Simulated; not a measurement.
# Tl2F6NaP, PBEsol: a self-consistent calculation at fixed positions

Program: an electronic-structure code (development build), plane waves with its own PAW datasets. The cell is a known structure type with other elements put in, at an estimated volume. It was generated, and needn't be a real material.

## Input

Lengths are in Å, energies in eV and positions fractional. Keys for the starting density, mixing and convergence are left out.

```yaml
crystal:
  lattice:
    - [0.0, 4.31912, 4.31912]
    - [4.31912, 0.0, 4.31912]
    - [4.31912, 4.31912, 0.0]
  atoms:
    - { symbol: Tl, position: [0.25, 0.25, 0.25] }
    - { symbol: Tl, position: [0.75, 0.75, 0.75] }
    - { symbol: F, position: [0.765, 0.235, 0.235] }
    - { symbol: F, position: [0.235, 0.765, 0.235] }
    - { symbol: F, position: [0.235, 0.765, 0.765] }
    - { symbol: F, position: [0.765, 0.235, 0.765] }
    - { symbol: F, position: [0.235, 0.235, 0.765] }
    - { symbol: F, position: [0.765, 0.765, 0.235] }
    - { symbol: Na, position: [0.5, 0.5, 0.5] }
    - { symbol: P, position: [0.0, 0.0, 0.0] }
kpoints:
  mp_grid: { grid: [4, 4, 4], shift: [0.0, 0.0, 0.0] }
magnetization:
  spin_polarized: false
scf:
  occupations: { method: fermi_dirac }
  lower_state_search: "off"
hamiltonian:
  pseudopotentials: { kind: paw }
  xc: pbesol
basis:
  ecutwfc: 420
```

## Result

- Free energy: -29612.9410 eV per cell, -2961.2941 eV per atom (its zero depends on the PAW datasets)
- Energy extrapolated to zero smearing: -29612.9410 eV per cell
- Valence electrons: 82
- k-points at the start of the run: 8
- Spin: not polarised

Electrons near each atom are the smooth valence density's integral over a sphere (radii in Å: Tl 1.40, F 0.96, Na 1.40, P 1.39). The spheres may overlap, only waves up to 11 Å⁻¹ are summed, and the values aren't ionic charges.

| Atom | Electrons |
|---|---|
| Tl 1 | 11.08 |
| Tl 2 | 11.08 |
| F 3 | 6.65 |
| F 4 | 6.65 |
| F 5 | 6.65 |
| F 6 | 6.65 |
| F 7 | 6.65 |
| F 8 | 6.65 |
| Na 9 | 8.43 |
| P 10 | 4.42 |

Long-wave Fourier components of the smooth valence density, as its integral over the cell times exp(-iG·r), in electrons:

| h k l | d, Å | Re | Im |
|---|---|---|---|
| 0 0 1 | 4.987 | -1.04 | 0.00 |
| 0 1 0 | 4.987 | -1.04 | 0.00 |
| 1 0 0 | 4.987 | -1.04 | 0.00 |
| 1 1 1 | 4.987 | -1.04 | 0.00 |
| 0 1 1 | 4.319 | 4.50 | 0.00 |
| 1 0 1 | 4.319 | 4.50 | 0.00 |
| 1 1 0 | 4.319 | 4.50 | 0.00 |
| 0 1 -1 | 3.054 | 11.7 | 0.00 |
| 1 0 -1 | 3.054 | 11.7 | 0.00 |
| 1 1 2 | 3.054 | 11.7 | 0.00 |
| 1 2 1 | 3.054 | 11.7 | 0.00 |
| 1 -1 0 | 3.054 | 11.7 | 0.00 |
| 2 1 1 | 3.054 | 11.7 | 0.00 |
| 0 1 2 | 2.604 | -6.13 | 0.00 |

This state isn't known to be the ground state.
